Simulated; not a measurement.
# Y2B2Ag2, a composed functional: a self-consistent calculation at fixed positions

Program: an electronic-structure code (development build), plane waves with its own PAW datasets. The cell is a known structure type with other elements put in, at an estimated volume. It was generated, and needn't be a real material.

## Input

Lengths are in Å, energies in eV and positions fractional. Keys for the starting density, mixing and convergence are left out.

```yaml
crystal:
  lattice:
    - [3.902967, 0.0, 0.0]
    - [0.0, 3.902967, 0.0]
    - [0.0, 0.0, 7.354814]
  atoms:
    - { symbol: "Y", position: [0.25, 0.25, 0.658] }
    - { symbol: "Y", position: [0.75, 0.75, 0.342] }
    - { symbol: B, position: [0.25, 0.25, 0.257] }
    - { symbol: B, position: [0.75, 0.75, 0.743] }
    - { symbol: Ag, position: [0.75, 0.25, 0.0] }
    - { symbol: Ag, position: [0.25, 0.75, 0.0] }
kpoints:
  mp_grid: { grid: [5, 5, 3], shift: [0.5, 0.5, 0.5] }
magnetization:
  spin_polarized: false
scf:
  occupations: { method: fermi_dirac }
  lower_state_search: "off"
hamiltonian:
  pseudopotentials: { kind: paw }
  xc: { exchange: { b88: 0.12, slater: 0.88 }, correlation: lda }
basis:
  ecutwfc: 420
```

## Result

- Free energy: -22795.7155 eV per cell, -3799.2859 eV per atom (its zero depends on the PAW datasets)
- Energy extrapolated to zero smearing: -22795.6147 eV per cell
- Valence electrons: 66
- k-points at the start of the run: 12
- Spin: not polarised

Electrons near each atom are the smooth valence density's integral over a sphere (radii in Å: Y 1.40, B 1.15, Ag 1.40). The spheres may overlap, only waves up to 11 Å⁻¹ are summed, and the values aren't ionic charges.

| Atom | Electrons |
|---|---|
| Y 1 | 8.84 |
| Y 2 | 8.84 |
| B 3 | 2.35 |
| B 4 | 2.35 |
| Ag 5 | 18.16 |
| Ag 6 | 18.16 |

Long-wave Fourier components of the smooth valence density, as its integral over the cell times exp(-iG·r), in electrons:

| h k l | d, Å | Re | Im |
|---|---|---|---|
| 0 0 1 | 7.355 | 24.7 | 0.00 |
| 0 0 2 | 3.677 | 19.7 | 0.00 |
| 0 1 1 | 3.448 | 6.81 | 0.00 |
| 0 1 -1 | 3.448 | -6.81 | 0.00 |
| 1 0 1 | 3.448 | 6.81 | 0.00 |
| 1 0 -1 | 3.448 | -6.81 | 0.00 |
| 1 1 0 | 2.760 | 12.0 | 0.00 |
| 1 -1 0 | 2.760 | -12.0 | 0.00 |
| 0 1 2 | 2.676 | -8.00 | 0.00 |
| 0 1 -2 | 2.676 | 8.00 | 0.00 |
| 1 0 2 | 2.676 | -8.00 | 0.00 |
| 1 0 -2 | 2.676 | 8.00 | 0.00 |
| 1 1 1 | 2.584 | 27.2 | 0.00 |
| 1 1 -1 | 2.584 | 27.2 | 0.00 |

This state isn't known to be the ground state.
